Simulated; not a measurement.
# Sm3In3B3, PBE: a self-consistent calculation at fixed positions

Program: an electronic-structure code (development build), plane waves with its own PAW datasets. The cell is a known structure type with other elements put in, then strained and with its atoms displaced. It was generated, and needn't be a real material.

## Input

Lengths are in Å, energies in eV and positions fractional. Keys for the starting density, mixing and convergence are left out.

```yaml
crystal:
  lattice:
    - [3.77459, 6.541187, -0.059287]
    - [-3.659499, 6.474739, -0.094336]
    - [0.021652, -0.054792, 4.674436]
  atoms:
    - { symbol: Sm, position: [0.562025, 0.431996, 0.995585] }
    - { symbol: Sm, position: [0.431423, 0.003895, 0.994247] }
    - { symbol: Sm, position: [0.991406, 0.580167, 0.007914] }
    - { symbol: In, position: [0.001123, 0.007562, 0.996916] }
    - { symbol: B, position: [0.234541, 0.755797, 0.494454] }
    - { symbol: B, position: [0.763213, 0.000227, 0.488972] }
    - { symbol: B, position: [0.008418, 0.232236, 0.484656] }
    - { symbol: In, position: [0.333764, 0.343446, 0.497393] }
    - { symbol: In, position: [0.671041, 0.663773, 0.504631] }
kpoints:
  mp_grid: { grid: [3, 3, 4], shift: [0.5, 0.0, 0.5] }
magnetization:
  spin_polarized: false
scf:
  occupations: { method: fermi_dirac }
  lower_state_search: "off"
hamiltonian:
  pseudopotentials: { kind: paw }
  xc: pbe
basis:
  ecutwfc: 420
```

## Result

- Free energy: -41975.1242 eV per cell, -4663.9027 eV per atom (its zero depends on the PAW datasets)
- Energy extrapolated to zero smearing: -41973.8708 eV per cell
- Valence electrons: 96
- k-points at the start of the run: 18
- Spin: not polarised

Electrons near each atom are the smooth valence density's integral over a sphere (radii in Å: Sm 1.40, In 1.40, B 1.15). The spheres may overlap, only waves up to 11 Å⁻¹ are summed, and the values aren't ionic charges.

| Atom | Electrons |
|---|---|
| Sm 1 | 13.65 |
| Sm 2 | 13.64 |
| Sm 3 | 13.64 |
| In 4 | 11.36 |
| B 5 | 2.07 |
| B 6 | 2.06 |
| B 7 | 2.06 |
| In 8 | 11.54 |
| In 9 | 11.53 |

Long-wave Fourier components of the smooth valence density, as its integral over the cell times exp(-iG·r), in electrons:

| h k l | d, Å | Re | Im |
|---|---|---|---|
| 1 1 0 | 6.506 | -7.75 | 1.00 |
| 1 0 0 | 6.505 | -8.17 | 0.18 |
| 0 1 0 | 6.405 | -8.60 | 0.35 |
| 0 0 1 | 4.673 | 19.1 | 0.06 |
| 1 1 -1 | 3.839 | 6.24 | -0.56 |
| 0 1 -1 | 3.812 | 8.41 | -0.75 |
| 1 0 -1 | 3.801 | 7.18 | 1.29 |
| 1 0 1 | 3.789 | 6.70 | -1.13 |
| 2 1 0 | 3.776 | 13.2 | 10.6 |
| 1 1 1 | 3.754 | 7.57 | 0.33 |
| 0 1 1 | 3.740 | 8.20 | 0.35 |
| 1 2 0 | 3.717 | 12.3 | -15.7 |
| 1 -1 0 | 3.716 | 14.6 | -13.8 |
| 2 2 0 | 3.253 | 19.0 | 0.23 |

This state isn't known to be the ground state.
